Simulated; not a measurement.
# CaB2Ge2, a composed functional: a self-consistent calculation at fixed positions

Program: an electronic-structure code (development build), plane waves with its own PAW datasets. The cell is a known structure type with other elements put in, at an estimated volume. It was generated, and needn't be a real material.

## Input

Lengths are in Å, energies in eV and positions fractional. Keys for the starting density, mixing and convergence are left out.

```yaml
crystal:
  lattice:
    - [0.0, 3.911305, 0.0]
    - [3.911305, 0.0, 0.0]
    - [1.955652, 1.955652, -5.158675]
  atoms:
    - { symbol: Ca, position: [0.0, 0.0, 0.0] }
    - { symbol: B, position: [0.75, 0.25, 0.5] }
    - { symbol: B, position: [0.25, 0.75, 0.5] }
    - { symbol: Ge, position: [0.33842, 0.33842, 0.32316] }
    - { symbol: Ge, position: [0.66158, 0.66158, 0.67684] }
kpoints:
  mp_grid: { grid: [3, 3, 2], shift: [0, 0, 0] }
magnetization:
  spin_polarized: false
scf:
  occupations: { method: gaussian, width: 0.0174 }
hamiltonian:
  pseudopotentials: { kind: paw }
  xc: { exchange: pbesol, correlation: pbesol, exx: { coeff: 0.238 } }
basis:
  ecutwfc: 420
```

## Result

The hybrid ran on the mesh above. Its free energy and density were then corrected to a 5×5×4 mesh, by adding the change that a PBEsol run showed between the two meshes.

- Free energy: -10637.2097 eV per cell, -2127.4419 eV per atom (its zero depends on the PAW datasets)
- Valence electrons: 44
- k-points at the start of the run: 8
- Spin: not polarised

Electrons near each atom are the smooth valence density's integral over a sphere (radii in Å: Ca 1.40, B 1.15, Ge 1.40). The spheres may overlap, only waves up to 11 Å⁻¹ are summed, and the values aren't ionic charges.

| Atom | Electrons |
|---|---|
| Ca 1 | 8.40 |
| B 2 | 2.74 |
| B 3 | 2.74 |
| Ge 4 | 13.37 |
| Ge 5 | 13.37 |

Long-wave Fourier components of the smooth valence density, as its integral over the cell times exp(-iG·r), in electrons:

| h k l | d, Å | Re | Im |
|---|---|---|---|
| 0 0 1 | 5.159 | -7.55 | 0.00 |
| 0 1 0 | 3.657 | -4.92 | 0.00 |
| 1 0 0 | 3.657 | -4.92 | 0.00 |
| 0 1 1 | 3.657 | -4.93 | 0.00 |
| 1 0 1 | 3.657 | -4.93 | 0.00 |
| 1 -1 0 | 2.766 | 21.2 | 0.00 |
| 1 1 1 | 2.766 | 21.2 | 0.00 |
| 1 0 -1 | 2.583 | 22.4 | 0.00 |
| 0 1 2 | 2.583 | 22.4 | 0.00 |
| 0 1 -1 | 2.583 | 22.4 | 0.00 |
| 1 0 2 | 2.583 | 22.4 | 0.00 |
| 0 0 2 | 2.579 | -3.98 | 0.00 |
| 1 1 0 | 2.438 | -1.13 | 0.00 |
| 1 1 2 | 2.438 | -1.15 | 0.00 |

This state isn't known to be the ground state.
